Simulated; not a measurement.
# Sn2S2Ni3, r2SCAN: a self-consistent calculation at fixed positions

Program: an electronic-structure code (development build), plane waves with its own PAW datasets. The cell matches entry 1539799 of the Crystallography Open Database, at 0.977 times its volume per atom.

## Input

Lengths are in Å, energies in eV and positions fractional. Keys for the starting density, mixing and convergence are left out.

```yaml
crystal:
  lattice:
    - [2.7110465, 1.5652225, 4.36493371]
    - [-2.7110465, 1.5652225, 4.36493371]
    - [0.0, -3.13044499, 4.36493371]
  atoms:
    - { symbol: Sn, position: [0.5, 0.5, 0.5] }
    - { symbol: S, position: [0.2178, 0.2178, 0.2178] }
    - { symbol: S, position: [0.7822, 0.7822, 0.7822] }
    - { symbol: Ni, position: [0.5, 0.5, 0.0] }
    - { symbol: Ni, position: [0.0, 0.5, 0.5] }
    - { symbol: Ni, position: [0.5, 0.0, 0.5] }
    - { symbol: Sn, position: [0.0, 0.0, 0.0] }
kpoints:
  mp_grid: { grid: [4, 4, 4], shift: [0.5, 0.5, 0.5] }
magnetization:
  spin_polarized: true
scf:
  occupations: { method: fermi_dirac }
hamiltonian:
  pseudopotentials: { kind: paw }
  xc: r2scan
basis:
  ecutwfc: 500
```

## Result

- Free energy: -31427.5145 eV per cell, -4489.6449 eV per atom (its zero depends on the PAW datasets)
- Energy extrapolated to zero smearing: -31427.4605 eV per cell
- Valence electrons: 94
- k-points at the start of the run: 10
- Spin: collinear, with every site's spin moment under 0.01 μB

Electrons near each atom are the smooth valence density's integral over a sphere (radii in Å: Sn 1.40, S 1.32, Ni 1.38). The spheres may overlap, only waves up to 11 Å⁻¹ are summed, and the values aren't ionic charges.

| Atom | Electrons |
|---|---|
| Sn 1 | 12.26 |
| S 2 | 5.60 |
| S 3 | 5.60 |
| Ni 4 | 18.13 |
| Ni 5 | 18.13 |
| Ni 6 | 18.13 |
| Sn 7 | 12.29 |

Long-wave Fourier components of the smooth valence density, as its integral over the cell times exp(-iG·r), in electrons:

| h k l | d, Å | Re | Im |
|---|---|---|---|
| 0 1 0 | 4.420 | -14.0 | 0.00 |
| 1 0 0 | 4.420 | -14.0 | 0.00 |
| 0 0 1 | 4.420 | -14.0 | 0.00 |
| 1 1 1 | 4.365 | 42.3 | 0.00 |
| 0 1 1 | 3.816 | -2.23 | 0.00 |
| 1 0 1 | 3.816 | -2.23 | 0.00 |
| 1 1 0 | 3.816 | -2.23 | 0.00 |
| 0 1 -1 | 2.711 | 6.08 | 0.00 |
| 1 0 -1 | 2.711 | 6.08 | 0.00 |
| 1 -1 0 | 2.711 | 6.08 | 0.00 |
| 1 1 2 | 2.686 | 4.66 | 0.00 |
| 1 2 1 | 2.686 | 4.66 | 0.00 |
| 2 1 1 | 2.686 | 4.66 | 0.00 |
| 1 1 -1 | 2.311 | 35.6 | 0.00 |

This state isn't known to be the ground state.
